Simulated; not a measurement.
# CF4Ba2Zn2S2O2, r2SCAN: a self-consistent calculation at fixed positions

Program: an electronic-structure code (development build), plane waves with its own PAW datasets. The cell is a stack of two films. It was generated, and needn't be a real material.

## Input

Lengths are in Å, energies in eV and positions fractional. Keys for the starting density, mixing and convergence are left out.

```yaml
crystal:
  lattice:
    - [6.31017, -0.195941, -0.089196]
    - [-0.123148, 4.294674, 0.174603]
    - [-0.116403, 0.362555, 8.857142]
  atoms:
    - { symbol: C, position: [0.295483, 0.275283, 0.185239] }
    - { symbol: F, position: [0.791272, 0.718722, 0.098015] }
    - { symbol: F, position: [0.469289, 0.375646, 0.088122] }
    - { symbol: F, position: [0.294878, 0.924712, 0.184916] }
    - { symbol: F, position: [0.126143, 0.383369, 0.090444] }
    - { symbol: Ba, position: [0.111404, 0.724212, 0.381817] }
    - { symbol: Ba, position: [0.615622, 0.223573, 0.745086] }
    - { symbol: Zn, position: [0.112386, 0.722909, 0.756578] }
    - { symbol: Zn, position: [0.614993, 0.227364, 0.371316] }
    - { symbol: S, position: [0.116936, 0.226285, 0.636605] }
    - { symbol: S, position: [0.608857, 0.720827, 0.492201] }
    - { symbol: O, position: [0.365941, 0.720389, 0.880205] }
    - { symbol: O, position: [0.864035, 0.724457, 0.882829] }
kpoints:
  mp_grid: { grid: [3, 4, 2], shift: [0.0, 0.0, 0.0] }
magnetization:
  spin_polarized: false
scf:
  occupations: { method: fermi_dirac, width: 0.05 }
  lower_state_search: "off"
hamiltonian:
  pseudopotentials: { kind: paw }
  xc: r2scan
basis:
  ecutwfc: 500
```

## Result

- Free energy: -25017.5300 eV per cell, -1924.4254 eV per atom (its zero depends on the PAW datasets)
- Energy extrapolated to zero smearing: -25017.4975 eV per cell
- Valence electrons: 100
- k-points at the start of the run: 14
- Spin: not polarised

Electrons near each atom are the smooth valence density's integral over a sphere (radii in Å: C 1.06, F 0.96, Ba 1.40, Zn 1.40, S 1.32, O 0.95). The spheres may overlap, only waves up to 11 Å⁻¹ are summed, and the values aren't ionic charges.

| Atom | Electrons |
|---|---|
| C 1 | 4.44 |
| F 2 | 6.53 |
| F 3 | 6.77 |
| F 4 | 6.82 |
| F 5 | 6.78 |
| Ba 6 | 7.45 |
| Ba 7 | 7.34 |
| Zn 8 | 11.66 |
| Zn 9 | 10.95 |
| S 10 | 5.37 |
| S 11 | 5.34 |
| O 12 | 5.47 |
| O 13 | 5.40 |

Long-wave Fourier components of the smooth valence density, as its integral over the cell times exp(-iG·r), in electrons:

| h k l | d, Å | Re | Im |
|---|---|---|---|
| 0 0 1 | 8.833 | 7.15 | -2.93 |
| 1 0 0 | 6.301 | -2.91 | -9.09 |
| 1 0 -1 | 5.188 | 3.11 | -16.3 |
| 1 0 1 | 5.073 | 1.22 | 4.13 |
| 0 0 2 | 4.417 | -9.68 | -0.90 |
| 0 1 0 | 4.278 | -7.39 | 8.23 |
| 0 1 1 | 3.978 | -19.9 | 6.54 |
| 0 1 -1 | 3.735 | 4.73 | 8.68 |
| 1 0 -2 | 3.658 | 5.45 | 14.2 |
| 1 -1 0 | 3.639 | -7.07 | -17.5 |
| 1 0 2 | 3.577 | -14.2 | 6.28 |
| 1 -1 -1 | 3.466 | 13.7 | 6.15 |
| 1 1 0 | 3.448 | 1.22 | 17.7 |
| 1 -1 1 | 3.272 | 6.61 | -4.31 |

This state isn't known to be the ground state.
